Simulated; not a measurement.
# Mo4Se6, a composed functional: a self-consistent calculation at fixed positions

Program: an electronic-structure code (development build), plane waves with its own PAW datasets. The cell is a known structure type with other elements put in, at an estimated volume. It was generated, and needn't be a real material.

## Input

Lengths are in Å, energies in eV and positions fractional. Keys for the starting density, mixing and convergence are left out.

```yaml
crystal:
  lattice:
    - [6.433004, 0.0, 0.0]
    - [-3.216502, 5.571147, 0.0]
    - [-3.216502, 1.857049, 5.928657]
  atoms:
    - { symbol: Mo, position: [0.33, 0.67, 0.99] }
    - { symbol: Mo, position: [0.67, 0.33, 0.01] }
    - { symbol: Mo, position: [0.0, 0.0, 0.0] }
    - { symbol: Se, position: [0.588, 0.748, 0.753] }
    - { symbol: Se, position: [0.252, 0.087, 0.753] }
    - { symbol: Se, position: [0.913, 0.412, 0.753] }
    - { symbol: Se, position: [0.412, 0.252, 0.247] }
    - { symbol: Se, position: [0.748, 0.913, 0.247] }
    - { symbol: Se, position: [0.087, 0.588, 0.247] }
    - { symbol: Mo, position: [0.5, 0.5, 0.5] }
kpoints:
  mp_grid: { grid: [4, 4, 3], shift: [0.5, 0.5, 0.0] }
magnetization:
  spin_polarized: false
scf:
  occupations: { method: fermi_dirac }
  lower_state_search: "off"
hamiltonian:
  pseudopotentials: { kind: paw }
  xc:
    exchange: { pbe: { weight: 1.0, kappa: 1.136, mu: 0.1844 } }
    correlation: { pbe: { weight: 1.0, beta: 0.0446 } }
basis:
  ecutwfc: 420
```

## Result

- Free energy: -52538.5850 eV per cell, -5253.8585 eV per atom (its zero depends on the PAW datasets)
- Energy extrapolated to zero smearing: -52538.3709 eV per cell
- Valence electrons: 152
- k-points at the start of the run: 24
- Spin: not polarised

Electrons near each atom are the smooth valence density's integral over a sphere (radii in Å: Mo 1.40, Se 1.40). The spheres may overlap, only waves up to 11 Å⁻¹ are summed, and the values aren't ionic charges.

| Atom | Electrons |
|---|---|
| Mo 1 | 12.62 |
| Mo 2 | 12.62 |
| Mo 3 | 12.61 |
| Se 4 | 15.22 |
| Se 5 | 15.22 |
| Se 6 | 15.22 |
| Se 7 | 15.22 |
| Se 8 | 15.22 |
| Se 9 | 15.22 |
| Mo 10 | 12.68 |

Long-wave Fourier components of the smooth valence density, as its integral over the cell times exp(-iG·r), in electrons:

| h k l | d, Å | Re | Im |
|---|---|---|---|
| 0 0 1 | 5.929 | 25.0 | 0.00 |
| 0 1 0 | 5.316 | -11.2 | 0.00 |
| 1 0 0 | 5.316 | -11.2 | 0.00 |
| 1 -1 -1 | 5.316 | -11.2 | 0.00 |
| 1 0 -1 | 4.721 | 11.2 | 0.00 |
| 0 1 1 | 4.721 | 11.2 | 0.00 |
| 1 -1 0 | 4.721 | 11.2 | 0.00 |
| 0 1 -1 | 3.475 | 9.01 | 0.00 |
| 1 0 1 | 3.475 | 9.01 | 0.00 |
| 1 -1 -2 | 3.475 | 9.01 | 0.00 |
| 1 1 0 | 3.216 | -1.02 | 0.00 |
| 1 -2 -1 | 3.216 | -1.02 | 0.00 |
| 2 -1 -1 | 3.216 | -1.02 | 0.00 |
| 0 1 2 | 2.998 | -8.76 | 0.00 |

This state isn't known to be the ground state.
